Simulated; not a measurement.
# Ba3In2I2C5, a composed functional: a self-consistent calculation at fixed positions

Program: an electronic-structure code (development build), plane waves with its own PAW datasets. The cell is a known structure type with other elements put in, then strained and with its atoms displaced. It was generated, and needn't be a real material.

## Input

Lengths are in Å, energies in eV and positions fractional. Keys for the starting density, mixing and convergence are left out.

```yaml
crystal:
  lattice:
    - [-0.00856, 4.328654, 0.028035]
    - [4.333038, -0.00856, 0.015873]
    - [2.114008, 2.074862, -13.181874]
  atoms:
    - { symbol: Ba, position: [0.451884, 0.521701, 0.99487] }
    - { symbol: Ba, position: [0.3532, 0.331556, 0.301829] }
    - { symbol: Ba, position: [0.638239, 0.70594, 0.681254] }
    - { symbol: In, position: [0.089216, 0.08257, 0.842211] }
    - { symbol: In, position: [0.882721, 0.95346, 0.144779] }
    - { symbol: I, position: [0.187286, 0.222236, 0.594864] }
    - { symbol: I, position: [0.804807, 0.793981, 0.43197] }
    - { symbol: C, position: [0.607657, 0.094118, 0.805227] }
    - { symbol: C, position: [0.081968, 0.577913, 0.834071] }
    - { symbol: C, position: [0.411466, 0.952887, 0.181694] }
    - { symbol: C, position: [0.886298, 0.377255, 0.165724] }
    - { symbol: C, position: [0.029701, 0.941306, 0.00214] }
kpoints:
  mp_grid: { grid: [4, 4, 2], shift: [0.5, 0.0, 0.5] }
magnetization:
  spin_polarized: false
scf:
  occupations: { method: cold, width: 0.0924 }
  lower_state_search: "off"
hamiltonian:
  pseudopotentials: { kind: paw }
  xc: { exchange: pbe, correlation: pbe }
basis:
  ecutwfc: 420
```

## Result

- Free energy: -45310.5225 eV per cell, -3775.8769 eV per atom (its zero depends on the PAW datasets)
- Energy extrapolated to zero smearing: -45310.5212 eV per cell
- Valence electrons: 110
- k-points at the start of the run: 16
- Spin: not polarised

Electrons near each atom are the smooth valence density's integral over a sphere (radii in Å: Ba 1.40, In 1.40, I 1.40, C 1.06). The spheres may overlap, only waves up to 11 Å⁻¹ are summed, and the values aren't ionic charges.

| Atom | Electrons |
|---|---|
| Ba 1 | 7.45 |
| Ba 2 | 7.49 |
| Ba 3 | 7.52 |
| In 4 | 11.95 |
| In 5 | 12.31 |
| I 6 | 15.22 |
| I 7 | 15.18 |
| C 8 | 3.46 |
| C 9 | 3.46 |
| C 10 | 3.52 |
| C 11 | 3.56 |
| C 12 | 3.63 |

Long-wave Fourier components of the smooth valence density, as its integral over the cell times exp(-iG·r), in electrons:

| h k l | d, Å | Re | Im |
|---|---|---|---|
| 0 0 1 | 13.203 | -0.81 | 3.02 |
| 0 0 2 | 6.601 | -0.40 | -4.44 |
| 0 0 3 | 4.401 | -12.1 | -0.70 |
| 0 1 0 | 4.281 | 16.9 | -1.38 |
| 1 0 0 | 4.280 | 15.1 | -0.06 |
| 0 1 1 | 4.271 | 11.7 | -1.28 |
| 1 0 1 | 4.263 | 14.3 | -0.16 |
| 1 0 -1 | 3.904 | -10.7 | -4.47 |
| 0 1 -1 | 3.899 | -4.61 | -0.78 |
| 0 1 2 | 3.876 | -11.5 | 5.11 |
| 1 0 2 | 3.864 | 0.65 | 2.10 |
| 1 0 -2 | 3.369 | 6.14 | 1.51 |
| 0 1 -2 | 3.362 | 5.52 | 8.96 |
| 0 1 3 | 3.338 | 5.45 | -4.73 |

This state isn't known to be the ground state.
